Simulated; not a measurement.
# F6Ga2, a composed functional: a self-consistent calculation at fixed positions

Program: an electronic-structure code (development build), plane waves with its own PAW datasets. The cell is a known structure type with other elements put in, at an estimated volume, with no exact symmetry. It was generated, and needn't be a real material.

## Input

Lengths are in Å, energies in eV and positions fractional. Keys for the starting density, mixing and convergence are left out.

```yaml
crystal:
  lattice:
    - [1.33971105, -4.19050886, -5.729e-05]
    - [-1.608e-05, 2.30924264, -3.74521527]
    - [5.8865376, 4.19029679, -4.221e-05]
  atoms:
    - { symbol: F, position: [0.810266, 0.718909, 0.747268] }
    - { symbol: F, position: [0.228112, 0.333733, 0.729894] }
    - { symbol: F, position: [0.729074, 0.229985, 0.74739] }
    - { symbol: F, position: [0.155351, 0.232301, 0.25839] }
    - { symbol: F, position: [0.753519, 0.680305, 0.262671] }
    - { symbol: F, position: [0.288778, 0.814387, 0.225545] }
    - { symbol: Ga, position: [0.006797, 0.006489, 0.996524] }
    - { symbol: Ga, position: [0.458543, 0.467396, 0.497067] }
kpoints:
  mp_grid: { grid: [5, 5, 3], shift: [0.0, 0.0, 0.0] }
magnetization:
  spin_polarized: false
scf:
  occupations: { method: methfessel_paxton, width: 0.0196 }
  lower_state_search: "off"
hamiltonian:
  pseudopotentials: { kind: paw }
  xc:
    exchange: { pbe: { weight: 1.0, kappa: 1.178, mu: 0.2751 } }
    correlation: pbe
total_charge: -2
basis:
  ecutwfc: 420
```

## Result

- Free energy: -12503.8242 eV per cell, -1562.9780 eV per atom (its zero depends on the PAW datasets)
- Energy extrapolated to zero smearing: -12503.8241 eV per cell
- Valence electrons: 70
- k-points at the start of the run: 38
- Spin: not polarised

Electrons near each atom are the smooth valence density's integral over a sphere (radii in Å: F 0.96, Ga 1.40). The spheres may overlap, only waves up to 11 Å⁻¹ are summed, and the values aren't ionic charges.

| Atom | Electrons |
|---|---|
| F 1 | 6.76 |
| F 2 | 6.77 |
| F 3 | 6.78 |
| F 4 | 6.76 |
| F 5 | 6.75 |
| F 6 | 6.76 |
| Ga 7 | 12.07 |
| Ga 8 | 12.10 |

Long-wave Fourier components of the smooth valence density, as its integral over the cell times exp(-iG·r), in electrons:

| h k l | d, Å | Re | Im |
|---|---|---|---|
| 0 0 1 | 6.765 | -0.90 | 0.10 |
| 0 1 0 | 3.745 | -2.73 | -2.67 |
| 1 0 0 | 3.745 | 4.70 | -2.13 |
| 1 -1 -1 | 3.745 | -0.99 | 0.00 |
| 0 1 1 | 3.567 | 30.2 | -0.46 |
| 1 -1 0 | 3.567 | 27.9 | 0.10 |
| 1 0 -1 | 3.567 | 28.9 | 0.96 |
| 0 0 2 | 3.382 | -15.7 | -1.32 |
| 0 1 -1 | 3.047 | 9.44 | 5.90 |
| 1 0 1 | 3.047 | 7.62 | 1.97 |
| 1 -1 -2 | 3.046 | 9.52 | -1.68 |
| 0 1 2 | 2.778 | 2.96 | -1.98 |
| 1 -1 1 | 2.778 | -2.98 | -1.82 |
| 1 0 -2 | 2.778 | -0.60 | -4.24 |

This state isn't known to be the ground state.
